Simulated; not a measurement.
# Tl3Y, PBE: a self-consistent calculation at fixed positions

Program: an electronic-structure code (development build), plane waves with its own PAW datasets. The cell matches entry 1527196 of the Crystallography Open Database, at 1.000 times its volume per atom.

## Input

Lengths are in Å, energies in eV and positions fractional. Keys for the starting density, mixing and convergence are left out.

```yaml
crystal:
  lattice:
    - [4.67995, 0.0, 0.0]
    - [0.0, 4.67995, 0.0]
    - [0.0, 0.0, 4.67995]
  atoms:
    - { symbol: Tl, position: [0.0, 0.5, 0.5] }
    - { symbol: Tl, position: [0.5, 0.0, 0.5] }
    - { symbol: Tl, position: [0.5, 0.5, 0.0] }
    - { symbol: "Y", position: [0.0, 0.0, 0.0] }
kpoints:
  mp_grid: { grid: [4, 4, 4], shift: [0.0, 0.0, 0.0] }
magnetization:
  spin_polarized: false
scf:
  occupations: { method: fermi_dirac }
  lower_state_search: "off"
hamiltonian:
  pseudopotentials: { kind: paw }
  xc: pbe
basis:
  ecutwfc: 420
```

## Result

- Free energy: -38182.1435 eV per cell, -9545.5359 eV per atom (its zero depends on the PAW datasets)
- Energy extrapolated to zero smearing: -38182.1139 eV per cell
- Valence electrons: 50
- k-points at the start of the run: 10
- Spin: not polarised

Electrons near each atom are the smooth valence density's integral over a sphere (radii in Å: Tl 1.40, Y 1.40). The spheres may overlap, only waves up to 11 Å⁻¹ are summed, and the values aren't ionic charges.

| Atom | Electrons |
|---|---|
| Tl 1 | 11.36 |
| Tl 2 | 11.36 |
| Tl 3 | 11.36 |
| Y 4 | 8.84 |

Long-wave Fourier components of the smooth valence density, as its integral over the cell times exp(-iG·r), in electrons:

| h k l | d, Å | Re | Im |
|---|---|---|---|
| 0 0 1 | 4.680 | -2.07 | 0.00 |
| 0 1 0 | 4.680 | -2.07 | 0.00 |
| 1 0 0 | 4.680 | -2.07 | 0.00 |
| 0 1 1 | 3.309 | -1.91 | 0.00 |
| 0 1 -1 | 3.309 | -1.91 | 0.00 |
| 1 0 1 | 3.309 | -1.91 | 0.00 |
| 1 0 -1 | 3.309 | -1.91 | 0.00 |
| 1 1 0 | 3.309 | -1.91 | 0.00 |
| 1 -1 0 | 3.309 | -1.91 | 0.00 |
| 1 1 1 | 2.702 | 22.8 | 0.00 |
| 1 1 -1 | 2.702 | 22.8 | 0.00 |
| 1 -1 1 | 2.702 | 22.8 | 0.00 |
| 1 -1 -1 | 2.702 | 22.8 | 0.00 |
| 0 0 2 | 2.340 | 18.6 | 0.00 |

This state isn't known to be the ground state.
